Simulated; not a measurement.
# SrAu5, a composed functional: a self-consistent calculation at fixed positions

Program: an electronic-structure code (development build), plane waves with its own PAW datasets. The cell is a known structure type with other elements put in, at an estimated volume, with no exact symmetry. It was generated, and needn't be a real material.

## Input

Lengths are in Å, energies in eV and positions fractional. Keys for the starting density, mixing and convergence are left out.

```yaml
crystal:
  lattice:
    - [2.77954575, 4.98538826, -0.13805539]
    - [-2.96221093, 5.09085095, -0.17178521]
    - [0.02766954, -0.1467455, 4.65301826]
  atoms:
    - { symbol: Sr, position: [0.984086, 0.009767, 0.979508] }
    - { symbol: Au, position: [0.40169, 0.309757, 0.030435] }
    - { symbol: Au, position: [0.600176, 0.716274, 0.938933] }
    - { symbol: Au, position: [0.535038, 0.49981, 0.494408] }
    - { symbol: Au, position: [0.472626, 0.022797, 0.564658] }
    - { symbol: Au, position: [0.015201, 0.482515, 0.517548] }
kpoints:
  mp_grid: { grid: [4, 4, 4], shift: [0.5, 0.0, 0.0] }
magnetization:
  spin_polarized: false
scf:
  occupations: { method: gaussian, width: 0.0159 }
  lower_state_search: "off"
hamiltonian:
  pseudopotentials: { kind: paw }
  xc: { exchange: { b88: 0.65, rpw86: 0.35 }, correlation: lda }
basis:
  ecutwfc: 420
```

## Result

- Free energy: -70094.5215 eV per cell, -11682.4203 eV per atom (its zero depends on the PAW datasets)
- Energy extrapolated to zero smearing: -70094.5214 eV per cell
- Valence electrons: 105
- k-points at the start of the run: 32
- Spin: not polarised

Electrons near each atom are the smooth valence density's integral over a sphere (radii in Å: Sr 1.40, Au 1.40). The spheres may overlap, only waves up to 11 Å⁻¹ are summed, and the values aren't ionic charges.

| Atom | Electrons |
|---|---|
| Sr 1 | 8.02 |
| Au 2 | 17.97 |
| Au 3 | 18.10 |
| Au 4 | 18.01 |
| Au 5 | 18.09 |
| Au 6 | 17.88 |

Long-wave Fourier components of the smooth valence density, as the integral over the cell of the density times exp(-iG·r), in electrons:

| h k l | d, Å | Re | Im |
|---|---|---|---|
| 0 1 0 | 5.063 | -18.0 | -3.75 |
| 1 1 0 | 5.028 | -19.4 | -2.95 |
| 1 0 0 | 4.909 | -33.8 | 0.11 |
| 0 0 1 | 4.646 | -8.66 | 10.9 |
| 1 1 -1 | 3.523 | 2.73 | 12.9 |
| 0 1 -1 | 3.494 | 18.5 | -2.02 |
| 1 0 -1 | 3.411 | -0.20 | 5.07 |
| 0 1 1 | 3.357 | 5.89 | 7.35 |
| 1 0 1 | 3.339 | -6.56 | -3.70 |
| 1 1 1 | 3.312 | 16.0 | -2.72 |
| 1 2 0 | 2.941 | 15.9 | 1.21 |
| 1 -1 0 | 2.869 | 11.2 | -1.62 |
| 2 1 0 | 2.850 | 11.9 | 6.77 |
| 1 2 -1 | 2.555 | 31.5 | -7.47 |

This state isn't known to be the ground state.
